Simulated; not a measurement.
# B8Br2Cs2, a composed functional: a self-consistent calculation at fixed positions

Program: an electronic-structure code (development build), plane waves with its own PAW datasets. The cell is a known structure type with other elements put in, at an estimated volume. It was generated, and needn't be a real material.

## Input

Lengths are in Å, energies in eV and positions fractional. Keys for the starting density, mixing and convergence are left out.

```yaml
crystal:
  lattice:
    - [0.0, 5.698686, 0.0]
    - [5.698686, 0.0, 0.0]
    - [2.849343, 2.849343, -7.34309]
  atoms:
    - { symbol: B, position: [0.6692, 0.4387, 0.123] }
    - { symbol: B, position: [0.1887, 0.4578, 0.623] }
    - { symbol: B, position: [0.2078, 0.4383, 0.123] }
    - { symbol: B, position: [0.1883, 0.9192, 0.623] }
    - { symbol: B, position: [0.0808, 0.8113, 0.377] }
    - { symbol: B, position: [0.5613, 0.7922, 0.877] }
    - { symbol: B, position: [0.5422, 0.8117, 0.377] }
    - { symbol: B, position: [0.5617, 0.3308, 0.877] }
    - { symbol: Br, position: [0.5, 0.5, 0.0] }
    - { symbol: Br, position: [0.25, 0.75, 0.5] }
    - { symbol: Cs, position: [0.0, 0.0, 0.0] }
    - { symbol: Cs, position: [0.75, 0.25, 0.5] }
kpoints:
  mp_grid: { grid: [4, 4, 3], shift: [0.0, 0.0, 0.5] }
magnetization:
  spin_polarized: false
scf:
  occupations: { method: fermi_dirac }
  lower_state_search: "off"
hamiltonian:
  pseudopotentials: { kind: paw }
  xc:
    exchange: { pbe: { weight: 1.0, kappa: 0.95, mu: 0.169 } }
    correlation: pbe
basis:
  ecutwfc: 420
```

## Result

- Free energy: -17939.9988 eV per cell, -1494.9999 eV per atom (its zero depends on the PAW datasets)
- Energy extrapolated to zero smearing: -17939.8482 eV per cell
- Valence electrons: 56
- k-points at the start of the run: 26
- Spin: not polarised

Electrons near each atom are the smooth valence density's integral over a sphere (radii in Å: B 1.15, Br 1.40, Cs 1.40). The spheres may overlap, only waves up to 11 Å⁻¹ are summed, and the values aren't ionic charges.

| Atom | Electrons |
|---|---|
| B 1 | 3.02 |
| B 2 | 3.02 |
| B 3 | 3.02 |
| B 4 | 3.02 |
| B 5 | 3.02 |
| B 6 | 3.02 |
| B 7 | 3.02 |
| B 8 | 3.02 |
| Br 9 | 8.41 |
| Br 10 | 8.41 |
| Cs 11 | 6.72 |
| Cs 12 | 6.72 |

Long-wave Fourier components of the smooth valence density, as its integral over the cell times exp(-iG·r), in electrons:

| h k l | d, Å | Re | Im |
|---|---|---|---|
| 0 1 0 | 5.313 | -2.09 | 2.09 |
| 0 1 1 | 5.313 | -2.09 | -2.09 |
| 1 0 0 | 5.313 | -2.09 | -2.09 |
| 1 0 1 | 5.313 | -2.09 | 2.09 |
| 0 1 2 | 3.713 | -3.79 | 3.79 |
| 0 1 -1 | 3.713 | -3.79 | -3.79 |
| 1 0 2 | 3.713 | -3.79 | -3.79 |
| 1 0 -1 | 3.713 | -3.79 | 3.79 |
| 0 0 2 | 3.671 | 15.8 | 0.00 |
| 1 1 0 | 3.533 | 15.8 | 0.00 |
| 1 1 2 | 3.533 | 15.8 | 0.00 |
| 1 -1 1 | 3.533 | 15.8 | 0.00 |
| 1 -1 -1 | 3.533 | 15.8 | 0.00 |
| 0 2 1 | 2.849 | 10.3 | 0.00 |

This state isn't known to be the ground state.
